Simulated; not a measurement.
# Pb2Ti2O6, r2SCAN: a self-consistent calculation at fixed positions

Program: an electronic-structure code (development build), plane waves with its own PAW datasets. The cell matches entry 2107532 of the Crystallography Open Database, at 1.040 times its volume per atom.

## Input

Lengths are in Å, energies in eV and positions fractional. Keys for the starting density, mixing and convergence are left out.

```yaml
crystal:
  lattice:
    - [4.01925779, 4.01925779, 0.0]
    - [4.01925779, -4.01925779, 0.0]
    - [0.0, 0.0, 4.01925779]
  atoms:
    - { symbol: Pb, position: [0.0, 0.0, 0.0] }
    - { symbol: Pb, position: [0.5, 0.5, 0.0] }
    - { symbol: Ti, position: [0.0, 0.5, 0.5] }
    - { symbol: Ti, position: [0.5, 0.0, 0.5] }
    - { symbol: O, position: [0.25, 0.75, 0.5] }
    - { symbol: O, position: [0.75, 0.25, 0.5] }
    - { symbol: O, position: [0.25, 0.25, 0.5] }
    - { symbol: O, position: [0.75, 0.75, 0.5] }
    - { symbol: O, position: [0.0, 0.5, 0.0] }
    - { symbol: O, position: [0.5, 0.0, 0.0] }
kpoints:
  mp_grid: { grid: [3, 3, 5], shift: [0.5, 0.5, 0.0] }
magnetization:
  spin_polarized: true
scf:
  occupations: { method: fermi_dirac }
hamiltonian:
  pseudopotentials: { kind: paw }
  xc: r2scan
basis:
  ecutwfc: 500
```

## Result

- Free energy: -32271.2407 eV per cell, -3227.1241 eV per atom (its zero depends on the PAW datasets)
- Energy extrapolated to zero smearing: -32271.2407 eV per cell
- Valence electrons: 88
- k-points at the start of the run: 9
- Spin: collinear, with every site's spin moment under 0.01 μB

Electrons near each atom are the smooth valence density's integral over a sphere (radii in Å: Pb 1.40, Ti 1.40, O 0.95). The spheres may overlap, only waves up to 11 Å⁻¹ are summed, and the values aren't ionic charges.

| Atom | Electrons |
|---|---|
| Pb 1 | 11.73 |
| Pb 2 | 11.73 |
| Ti 3 | 11.51 |
| Ti 4 | 11.51 |
| O 5 | 5.69 |
| O 6 | 5.69 |
| O 7 | 5.69 |
| O 8 | 5.69 |
| O 9 | 5.69 |
| O 10 | 5.69 |

Long-wave Fourier components of the smooth valence density, as its integral over the cell times exp(-iG·r), in electrons:

| h k l | d, Å | Re | Im |
|---|---|---|---|
| 0 0 1 | 4.019 | -8.69 | 0.00 |
| 1 1 0 | 4.019 | -8.70 | 0.00 |
| 1 -1 0 | 4.019 | -8.70 | 0.00 |
| 0 2 0 | 2.842 | 18.9 | 0.00 |
| 1 1 1 | 2.842 | 18.9 | 0.00 |
| 1 1 -1 | 2.842 | 18.9 | 0.00 |
| 1 -1 1 | 2.842 | 18.9 | 0.00 |
| 1 -1 -1 | 2.842 | 18.9 | 0.00 |
| 2 0 0 | 2.842 | 18.9 | 0.00 |
| 0 2 1 | 2.321 | 21.6 | 0.00 |
| 0 2 -1 | 2.321 | 21.6 | 0.00 |
| 2 0 1 | 2.321 | 21.6 | 0.00 |
| 2 0 -1 | 2.321 | 21.6 | 0.00 |
| 0 0 2 | 2.010 | 36.6 | 0.00 |

This state isn't known to be the ground state.
